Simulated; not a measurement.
# Se3TiZr, PBE with spin-orbit coupling: a self-consistent calculation at fixed positions

Program: an electronic-structure code (development build), plane waves with its own PAW datasets. The cell is a crystal's, with a point defect. It was generated, and needn't be a real material.

## Input

Lengths are in Å, energies in eV and positions fractional. Keys for the starting density, mixing and convergence are left out.

```yaml
crystal:
  lattice:
    - [6.08479, 0.075784, -0.019103]
    - [0.045582, 3.682971, -0.038635]
    - [-0.019417, -0.065286, 6.240549]
  atoms:
    - { symbol: Se, position: [0.264839, 0.984069, 0.352463] }
    - { symbol: Se, position: [0.744357, 0.970354, 0.665346] }
    - { symbol: Ti, position: [0.006121, 0.013186, 0.995464] }
    - { symbol: Se, position: [0.740101, 0.514261, 0.143841] }
    - { symbol: Zr, position: [0.951854, 0.492546, 0.518022] }
kpoints:
  mp_grid: { grid: [3, 5, 3], shift: [0.0, 0.0, 0.5] }
magnetization:
  noncollinear: true
  spin_orbit: true
scf:
  occupations: { method: fermi_dirac }
hamiltonian:
  pseudopotentials: { kind: paw_fr }
  xc: pbe
basis:
  ecutwfc: 420
```

## Result

- Free energy: -23095.5997 eV per cell, -4619.1199 eV per atom (its zero depends on the PAW datasets)
- Energy extrapolated to zero smearing: -23095.5130 eV per cell
- Valence electrons: 72
- k-points at the start of the run: 23
- Spin: spinor wavefunctions, with every site's spin moment under 0.01 μB

Electrons near each atom are the smooth valence density's integral over a sphere (radii in Å: Se 1.40, Ti 1.40, Zr 1.40). The spheres may overlap, only waves up to 11 Å⁻¹ are summed, and the values aren't ionic charges.

| Atom | Electrons |
|---|---|
| Se 1 | 14.97 |
| Se 2 | 15.36 |
| Ti 3 | 10.65 |
| Se 4 | 15.03 |
| Zr 5 | 10.16 |

Long-wave Fourier components of the smooth valence density, as its integral over the cell times exp(-iG·r), in electrons:

| h k l | d, Å | Re | Im |
|---|---|---|---|
| 0 0 1 | 6.239 | -6.53 | -9.15 |
| 1 0 0 | 6.083 | 16.8 | 17.0 |
| 1 0 -1 | 4.369 | 13.6 | 4.27 |
| 1 0 1 | 4.343 | -10.0 | 8.97 |
| 0 1 0 | 3.682 | 13.0 | 3.55 |
| 0 1 -1 | 3.200 | -5.63 | -10.4 |
| 1 1 0 | 3.185 | -1.08 | -14.5 |
| 0 1 1 | 3.142 | -5.76 | 7.35 |
| 0 0 2 | 3.120 | 2.17 | -10.9 |
| 1 -1 0 | 3.116 | 2.79 | -12.1 |
| 2 0 0 | 3.042 | -20.3 | 3.03 |
| 1 1 -1 | 2.861 | 38.4 | -2.08 |
| 1 1 1 | 2.813 | -12.3 | -6.47 |
| 1 -1 1 | 2.804 | -11.7 | -2.35 |

A later search on this cell and these settings reached a state 13 meV per atom lower, so the state above isn't the ground state.
